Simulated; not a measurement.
# Sn2NdNi2, r2SCAN: a self-consistent calculation at fixed positions

Program: an electronic-structure code (development build), plane waves with its own PAW datasets. The cell is a known structure type with other elements put in, at an estimated volume. It was generated, and needn't be a real material.

## Input

Lengths are in Å, energies in eV and positions fractional. Keys for the starting density, mixing and convergence are left out.

```yaml
crystal:
  lattice:
    - [0.0, 4.360375, 0.0]
    - [4.360375, 0.0, 0.0]
    - [2.180187, 2.180187, -4.98652]
  atoms:
    - { symbol: Sn, position: [0.375, 0.375, 0.25] }
    - { symbol: Sn, position: [0.625, 0.625, 0.75] }
    - { symbol: Nd, position: [0.0, 0.0, 0.0] }
    - { symbol: Ni, position: [0.75, 0.25, 0.5] }
    - { symbol: Ni, position: [0.25, 0.75, 0.5] }
kpoints:
  mp_grid: { grid: [5, 5, 4], shift: [0.0, 0.0, 0.0] }
magnetization:
  spin_polarized: false
scf:
  occupations: { method: tetrahedron }
  lower_state_search: standard
hamiltonian:
  pseudopotentials: { kind: paw }
  xc: r2scan
basis:
  ecutwfc: 500
```

## Result

- Free energy: -31111.9287 eV per cell, -6222.3857 eV per atom (its zero depends on the PAW datasets)
- Valence electrons: 78
- k-points at the start of the run: 33
- Spin: not polarised

Electrons near each atom are the smooth valence density's integral over a sphere (radii in Å: Sn 1.40, Nd 1.40, Ni 1.38). The spheres may overlap, only waves up to 11 Å⁻¹ are summed, and the values aren't ionic charges.

| Atom | Electrons |
|---|---|
| Sn 1 | 12.70 |
| Sn 2 | 12.70 |
| Nd 3 | 11.52 |
| Ni 4 | 17.77 |
| Ni 5 | 17.77 |

Long-wave Fourier components of the smooth valence density, as its integral over the cell times exp(-iG·r), in electrons:

| h k l | d, Å | Re | Im |
|---|---|---|---|
| 0 0 1 | 4.987 | -22.1 | 0.00 |
| 0 1 0 | 3.995 | -5.47 | 0.00 |
| 0 1 1 | 3.995 | -5.47 | 0.00 |
| 1 0 0 | 3.995 | -5.47 | 0.00 |
| 1 0 1 | 3.995 | -5.47 | 0.00 |
| 1 -1 0 | 3.083 | -4.30 | 0.00 |
| 1 1 1 | 3.083 | -4.30 | 0.00 |
| 0 1 2 | 2.644 | 15.7 | 0.00 |
| 0 1 -1 | 2.644 | 15.7 | 0.00 |
| 1 0 2 | 2.644 | 15.7 | 0.00 |
| 1 0 -1 | 2.644 | 15.7 | 0.00 |
| 1 1 2 | 2.622 | 30.8 | 0.00 |
| 1 -1 1 | 2.622 | 30.8 | 0.00 |
| 1 -1 -1 | 2.622 | 30.8 | 0.00 |

This state isn't known to be the ground state.
